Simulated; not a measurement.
# TbCs, LDA: a self-consistent calculation at fixed positions

Program: an electronic-structure code (development build), plane waves with its own PAW datasets. The cell is a known structure type with other elements put in, at an estimated volume. It was generated, and needn't be a real material.

## Input

Lengths are in Å, energies in eV and positions fractional. Keys for the starting density, mixing and convergence are left out.

```yaml
crystal:
  lattice:
    - [0.0, 3.32393, 3.32393]
    - [3.32393, 0.0, 3.32393]
    - [3.32393, 3.32393, 0.0]
  atoms:
    - { symbol: Tb, position: [0.0, 0.0, 0.0] }
    - { symbol: Cs, position: [0.5, 0.5, 0.5] }
kpoints:
  mp_grid: { grid: [5, 5, 5], shift: [0.0, 0.0, 0.0] }
magnetization:
  spin_polarized: false
scf:
  occupations: { method: gaussian, width: 0.1836 }
  lower_state_search: "off"
hamiltonian:
  pseudopotentials: { kind: paw }
  xc: lda
basis:
  ecutwfc: 420
```

## Result

- Free energy: -15231.8302 eV per cell, -7615.9151 eV per atom (its zero depends on the PAW datasets)
- Energy extrapolated to zero smearing: -15231.5407 eV per cell
- Valence electrons: 28
- k-points at the start of the run: 10
- Spin: not polarised

Electrons near each atom are the smooth valence density's integral over a sphere (radii in Å: Tb 1.40, Cs 1.40). The spheres may overlap, only waves up to 11 Å⁻¹ are summed, and the values aren't ionic charges.

| Atom | Electrons |
|---|---|
| Tb 1 | 16.95 |
| Cs 2 | 6.76 |

Long-wave Fourier components of the smooth valence density, as its integral over the cell times exp(-iG·r), in electrons:

| h k l | d, Å | Re | Im |
|---|---|---|---|
| 0 0 1 | 3.838 | 9.29 | 0.00 |
| 0 1 0 | 3.838 | 9.29 | 0.00 |
| 1 0 0 | 3.838 | 9.29 | 0.00 |
| 1 1 1 | 3.838 | 9.29 | 0.00 |
| 0 1 1 | 3.324 | 16.0 | 0.00 |
| 1 0 1 | 3.324 | 16.0 | 0.00 |
| 1 1 0 | 3.324 | 16.0 | 0.00 |
| 0 1 -1 | 2.350 | 11.0 | 0.00 |
| 1 0 -1 | 2.350 | 11.0 | 0.00 |
| 1 1 2 | 2.350 | 11.0 | 0.00 |
| 1 2 1 | 2.350 | 11.0 | 0.00 |
| 1 -1 0 | 2.350 | 11.0 | 0.00 |
| 2 1 1 | 2.350 | 11.0 | 0.00 |
| 1 1 -1 | 2.004 | 7.24 | 0.00 |

This state isn't known to be the ground state.
